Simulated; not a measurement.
# P6Rh2, a composed functional: a self-consistent calculation at fixed positions

Program: an electronic-structure code (development build), plane waves with its own PAW datasets. The cell is a known structure type with other elements put in, at an estimated volume. It was generated, and needn't be a real material.

## Input

Lengths are in Å, energies in eV and positions fractional. Keys for the starting density, mixing and convergence are left out.

```yaml
crystal:
  lattice:
    - [2.535239, -1.813718, -4.585237]
    - [0.0, 3.117202, -4.585237]
    - [3.527586, 1.813718, 4.585237]
  atoms:
    - { symbol: P, position: [0.917, 0.583, 0.75] }
    - { symbol: P, position: [0.25, 0.917, 0.75] }
    - { symbol: P, position: [0.583, 0.25, 0.75] }
    - { symbol: P, position: [0.083, 0.417, 0.25] }
    - { symbol: P, position: [0.75, 0.083, 0.25] }
    - { symbol: P, position: [0.417, 0.75, 0.25] }
    - { symbol: Rh, position: [0.0, 0.0, 0.0] }
    - { symbol: Rh, position: [0.5, 0.5, 0.5] }
kpoints:
  mp_grid: { grid: [4, 4, 4], shift: [0.0, 0.0, 0.5] }
magnetization:
  spin_polarized: false
scf:
  occupations: { method: fermi_dirac }
  lower_state_search: "off"
hamiltonian:
  pseudopotentials: { kind: paw }
  xc: { exchange: { pbe: 0.63, slater: 0.37 }, correlation: pbe }
basis:
  ecutwfc: 420
```

## Result

- Free energy: -17108.5522 eV per cell, -2138.5690 eV per atom (its zero depends on the PAW datasets)
- Energy extrapolated to zero smearing: -17108.4606 eV per cell
- Valence electrons: 64
- k-points at the start of the run: 10
- Spin: not polarised

Electrons near each atom are the smooth valence density's integral over a sphere (radii in Å: P 1.39, Rh 1.40). The spheres may overlap, only waves up to 11 Å⁻¹ are summed, and the values aren't ionic charges.

| Atom | Electrons |
|---|---|
| P 1 | 4.51 |
| P 2 | 4.51 |
| P 3 | 4.51 |
| P 4 | 4.51 |
| P 5 | 4.51 |
| P 6 | 4.51 |
| Rh 7 | 17.19 |
| Rh 8 | 17.19 |

Long-wave Fourier components of the smooth valence density, as the integral over the cell of the density times exp(-iG·r), in electrons:

| h k l | d, Å | Re | Im |
|---|---|---|---|
| 0 1 -1 | 4.078 | 26.0 | 0.00 |
| 1 1 0 | 4.078 | 26.0 | 0.00 |
| 1 0 -1 | 4.078 | 26.0 | 0.00 |
| 0 1 1 | 3.009 | 21.4 | 0.00 |
| 1 0 1 | 3.009 | 21.4 | 0.00 |
| 1 1 -2 | 3.009 | 21.4 | 0.00 |
| 1 2 -1 | 2.772 | 15.8 | 0.00 |
| 1 -1 0 | 2.772 | 15.8 | 0.00 |
| 2 1 -1 | 2.772 | 15.8 | 0.00 |
| 0 0 2 | 2.574 | 11.9 | 0.00 |
| 1 2 -2 | 2.441 | -4.70 | 0.00 |
| 1 2 0 | 2.441 | 4.70 | 0.00 |
| 1 -1 1 | 2.441 | 4.70 | 0.00 |
| 2 1 0 | 2.441 | -4.70 | 0.00 |

This state isn't known to be the ground state.
